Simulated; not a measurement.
# Li2CuO2Zn2La2, a composed functional: a self-consistent calculation at fixed positions

Program: an electronic-structure code (development build), plane waves with its own PAW datasets. The cell is a stack of two films. It was generated, and needn't be a real material.

## Input

Lengths are in Å, energies in eV and positions fractional. Keys for the starting density, mixing and convergence are left out.

```yaml
crystal:
  lattice:
    - [3.70995, -0.005061, -0.00172]
    - [-0.921437, 4.348896, -0.013152]
    - [-0.004711, -0.031823, 10.240197]
  atoms:
    - { symbol: Li, position: [0.275852, 0.100276, 0.04707] }
    - { symbol: Li, position: [0.879598, 0.348926, 0.174188] }
    - { symbol: Cu, position: [0.662222, 0.822556, 0.258818] }
    - { symbol: O, position: [0.712456, 0.039387, 0.053079] }
    - { symbol: O, position: [0.473009, 0.49914, 0.139964] }
    - { symbol: Zn, position: [0.652206, 5.3e-05, 0.581387] }
    - { symbol: Zn, position: [0.574834, 0.955502, 0.922647] }
    - { symbol: La, position: [0.096646, 0.502071, 0.412266] }
    - { symbol: La, position: [0.157247, 0.47536, 0.758598] }
kpoints:
  mp_grid: { grid: [5, 4, 2], shift: [0.5, 0.5, 0.0] }
magnetization:
  spin_polarized: false
scf:
  occupations: { method: fermi_dirac }
  lower_state_search: "off"
hamiltonian:
  pseudopotentials: { kind: paw }
  xc: { exchange: slater, correlation: lda }
basis:
  ecutwfc: 420
```

## Result

- Free energy: -26710.8211 eV per cell, -2967.8690 eV per atom (its zero depends on the PAW datasets)
- Energy extrapolated to zero smearing: -26710.7303 eV per cell
- Valence electrons: 83
- k-points at the start of the run: 20
- Spin: not polarised

Electrons near each atom are the smooth valence density's integral over a sphere (radii in Å: Li 1.40, Cu 1.40, O 0.95, Zn 1.40, La 1.40). The spheres may overlap, only waves up to 11 Å⁻¹ are summed, and the values aren't ionic charges.

| Atom | Electrons |
|---|---|
| Li 1 | 4.46 |
| Li 2 | 3.99 |
| Cu 3 | 18.72 |
| O 4 | 6.02 |
| O 5 | 5.56 |
| Zn 6 | 11.13 |
| Zn 7 | 13.29 |
| La 8 | 8.24 |
| La 9 | 8.21 |

Long-wave Fourier components of the smooth valence density, as its integral over the cell times exp(-iG·r), in electrons:

| h k l | d, Å | Re | Im |
|---|---|---|---|
| 0 0 1 | 10.240 | 4.48 | -12.5 |
| 0 0 2 | 5.120 | -5.91 | -3.25 |
| 0 1 0 | 4.348 | 14.4 | 12.2 |
| 0 1 -1 | 4.011 | -5.19 | -4.11 |
| 0 1 1 | 3.993 | 18.3 | 0.35 |
| 1 0 0 | 3.628 | -19.7 | 21.2 |
| 1 0 -1 | 3.422 | -20.9 | -3.92 |
| 1 0 1 | 3.418 | 2.57 | 6.22 |
| 0 0 3 | 3.413 | 0.51 | 15.6 |
| 0 1 -2 | 3.324 | 18.2 | -10.0 |
| 0 1 2 | 3.304 | 5.26 | -14.7 |
| 1 -1 0 | 3.125 | -7.24 | 35.1 |
| 1 -1 1 | 2.991 | 7.32 | -14.9 |
| 1 -1 -1 | 2.986 | -3.73 | 13.7 |

This state isn't known to be the ground state.
